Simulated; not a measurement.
# ReO6Y2N, PBE +U: a self-consistent calculation at fixed positions

Program: an electronic-structure code (development build), plane waves with its own PAW datasets. The cell is a known structure type with other elements put in, at an estimated volume. It was generated, and needn't be a real material.

## Input

Lengths are in Å, energies in eV and positions fractional. Keys for the starting density, mixing and convergence are left out.

```yaml
crystal:
  lattice:
    - [0.0, 5.40589833, 0.0]
    - [5.40589833, 0.0, 0.0]
    - [2.70294866, 2.70294866, -3.87880573]
  atoms:
    - { symbol: Re, position: [0.5, 0.5, 0.0], spin: 2.0 }
    - { symbol: O, position: [0.257, 0.257, 0.486] }
    - { symbol: O, position: [0.743, 0.743, 0.514] }
    - { symbol: O, position: [0.2238, 0.2934, 0.0] }
    - { symbol: O, position: [0.2934, 0.7762, 0.0] }
    - { symbol: O, position: [0.7762, 0.7066, 0.0] }
    - { symbol: O, position: [0.7066, 0.2238, 0.0] }
    - { symbol: "Y", position: [0.75, 0.25, 0.5] }
    - { symbol: "Y", position: [0.25, 0.75, 0.5] }
    - { symbol: "N", position: [0.0, 0.0, 0.0] }
kpoints:
  mp_grid: { grid: [4, 4, 5], shift: [0.5, 0.5, 0.0] }
magnetization:
  spin_polarized: true
scf:
  occupations: { method: fermi_dirac }
hamiltonian:
  pseudopotentials: { kind: paw }
  xc: pbe
  hubbard:
    projectors: all-electron-ortho-atomic
    sites:
      - { species: Re, l: d, u_eff: 2.43 }
      - { species: O, l: p, u_eff: 0.0 }
    v: [{ species: [Re, O], l: [d, p], v: 0.21, r_cut: 2.238 }]
basis:
  ecutwfc: 420
```

## Result

- Free energy: -22348.5292 eV per cell, -2234.8529 eV per atom (its zero depends on the PAW datasets)
- Energy extrapolated to zero smearing: -22348.4720 eV per cell
- Valence electrons: 78
- k-points at the start of the run: 40
- Spin: collinear
- Total spin moment of the cell: about 4.0 μB

Electrons near each atom are the smooth valence density's integral over a sphere (radii in Å: Re 1.40, O 0.95, Y 1.40, N 1.02). The spheres may overlap, only waves up to 11 Å⁻¹ are summed, and the values aren't ionic charges. The spin moments are the program's own, from other spheres that don't overlap.

| Atom | Electrons | Spin moment, μB |
|---|---|---|
| Re 1 | 15.47 | 0.88 |
| O 2 | 5.73 | 0.09 |
| O 3 | 5.73 | 0.09 |
| O 4 | 5.76 | 0.07 |
| O 5 | 5.76 | 0.07 |
| O 6 | 5.76 | 0.07 |
| O 7 | 5.76 | 0.07 |
| Y 8 | 8.63 | 0.06 |
| Y 9 | 8.63 | 0.06 |
| N 10 | 4.25 | 1.28 |

Long-wave Fourier components of the smooth valence density, as its integral over the cell times exp(-iG·r), in electrons:

| h k l | d, Å | Re | Im |
|---|---|---|---|
| 0 1 0 | 4.435 | -8.48 | 0.00 |
| 0 1 1 | 4.435 | -8.48 | 0.00 |
| 1 0 0 | 4.435 | -8.48 | 0.00 |
| 1 0 1 | 4.435 | -8.48 | 0.00 |
| 0 0 1 | 3.879 | 10.9 | 0.00 |
| 1 -1 0 | 3.822 | 9.92 | 0.00 |
| 1 1 1 | 3.822 | 9.92 | 0.00 |
| 1 1 0 | 2.723 | 10.3 | 0.00 |
| 1 1 2 | 2.723 | 10.3 | 0.00 |
| 1 -1 1 | 2.723 | 10.3 | 0.00 |
| 1 -1 -1 | 2.723 | 10.3 | 0.00 |
| 0 2 1 | 2.703 | 12.6 | 0.00 |
| 2 0 1 | 2.703 | 12.6 | 0.00 |
| 0 1 2 | 2.333 | -3.30 | 0.00 |

This state isn't known to be the ground state.
